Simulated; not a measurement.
# Er2Si2Fe8, r2SCAN +U: a self-consistent calculation at fixed positions

Program: an electronic-structure code (development build), plane waves with its own PAW datasets. The cell is a known structure type with other elements put in, then strained and with its atoms displaced. It was generated, and needn't be a real material.

## Input

Lengths are in Å, energies in eV and positions fractional. Keys for the starting density, mixing and convergence are left out.

```yaml
crystal:
  lattice:
    - [5.175896, -0.022863, -0.014738]
    - [-2.607748, 4.577272, 0.022518]
    - [-0.020454, 0.024277, 7.251796]
  atoms:
    - { symbol: Er, position: [0.00057, 0.020076, 0.007273] }
    - { symbol: Si, position: [0.367882, 0.668197, 0.495205] }
    - { symbol: Si, position: [0.685275, 0.340143, 0.496404] }
    - { symbol: Fe, position: [0.493403, 0.992742, 0.301626] }
    - { symbol: Fe, position: [0.506623, 0.500747, 0.264525] }
    - { symbol: Fe, position: [0.014603, 0.526372, 0.256307] }
    - { symbol: Fe, position: [0.004597, 0.49379, 0.749262] }
    - { symbol: Fe, position: [0.496412, 0.503091, 0.711863] }
    - { symbol: Fe, position: [0.497107, 0.003138, 0.699278] }
    - { symbol: Er, position: [0.978859, 0.978807, 0.496507] }
    - { symbol: Fe, position: [0.332368, 0.681318, 0.003505] }
    - { symbol: Fe, position: [0.692584, 0.376025, 0.009834] }
kpoints:
  mp_grid: { grid: [4, 4, 3], shift: [0.0, 0.5, 0.5] }
magnetization:
  spin_polarized: false
scf:
  occupations: { method: fermi_dirac, width: 0.0248 }
hamiltonian:
  pseudopotentials: { kind: paw }
  xc: r2scan
  hubbard:
    projectors: all-electron-ortho-atomic
    sites:
      - { species: Er, l: f, u_eff: 6.34 }
      - { species: Fe, l: d, u_eff: 6.33 }
basis:
  ecutwfc: 500
```

## Result

- Free energy: -61308.2998 eV per cell, -5109.0250 eV per atom (its zero depends on the PAW datasets)
- Energy extrapolated to zero smearing: -61308.2990 eV per cell
- Valence electrons: 180
- k-points at the start of the run: 24
- Spin: not polarised

Electrons near each atom are the smooth valence density's integral over a sphere (radii in Å: Er 1.40, Si 1.40, Fe 1.40). The spheres may overlap, only waves up to 11 Å⁻¹ are summed, and the values aren't ionic charges.

| Atom | Electrons |
|---|---|
| Er 1 | 20.10 |
| Si 2 | 4.79 |
| Si 3 | 4.45 |
| Fe 4 | 16.35 |
| Fe 5 | 16.21 |
| Fe 6 | 16.24 |
| Fe 7 | 16.06 |
| Fe 8 | 16.23 |
| Fe 9 | 16.17 |
| Er 10 | 20.24 |
| Fe 11 | 15.63 |
| Fe 12 | 15.68 |

Eigenvalues of the Hubbard occupation matrices (for one spin):

- Er 1 4f: 0.00 0.97 0.99 0.99 0.99 0.99 0.99
- Fe 4 3d: 0.14 0.71 0.87 0.88 0.94
- Fe 5 3d: 0.07 0.62 0.88 0.94 0.95
- Fe 6 3d: 0.10 0.78 0.86 0.88 0.92
- Fe 7 3d: 0.08 0.72 0.88 0.92 0.92
- Fe 8 3d: 0.12 0.66 0.89 0.90 0.94
- Fe 9 3d: 0.07 0.65 0.87 0.94 0.95
- Er 10 4f: 0.00 0.98 0.98 0.99 0.99 0.99 0.99
- Fe 11 3d: 0.14 0.20 0.96 0.97 0.98
- Fe 12 3d: 0.16 0.21 0.96 0.97 0.98

Long-wave Fourier components of the smooth valence density, as its integral over the cell times exp(-iG·r), in electrons:

| h k l | d, Å | Re | Im |
|---|---|---|---|
| 0 0 1 | 7.252 | 8.25 | -3.10 |
| 0 1 0 | 4.566 | -9.49 | 5.42 |
| 1 -1 0 | 4.520 | -7.15 | 0.64 |
| 1 0 0 | 4.486 | -5.78 | 1.47 |
| 0 1 1 | 3.875 | -13.1 | -2.36 |
| 0 1 -1 | 3.852 | -18.9 | -1.76 |
| 1 -1 -1 | 3.850 | -3.89 | 1.45 |
| 1 -1 1 | 3.822 | -9.32 | -0.21 |
| 1 0 -1 | 3.818 | 2.97 | -1.10 |
| 1 0 1 | 3.812 | 3.45 | -1.86 |
| 0 0 2 | 3.626 | -8.26 | -5.22 |
| 0 1 2 | 2.849 | 38.4 | 3.65 |
| 1 -1 -2 | 2.840 | 36.3 | 5.21 |
| 0 1 -2 | 2.830 | 40.9 | -2.61 |

A later search on this cell and these settings reached a lower state, so the state above isn't the ground state.
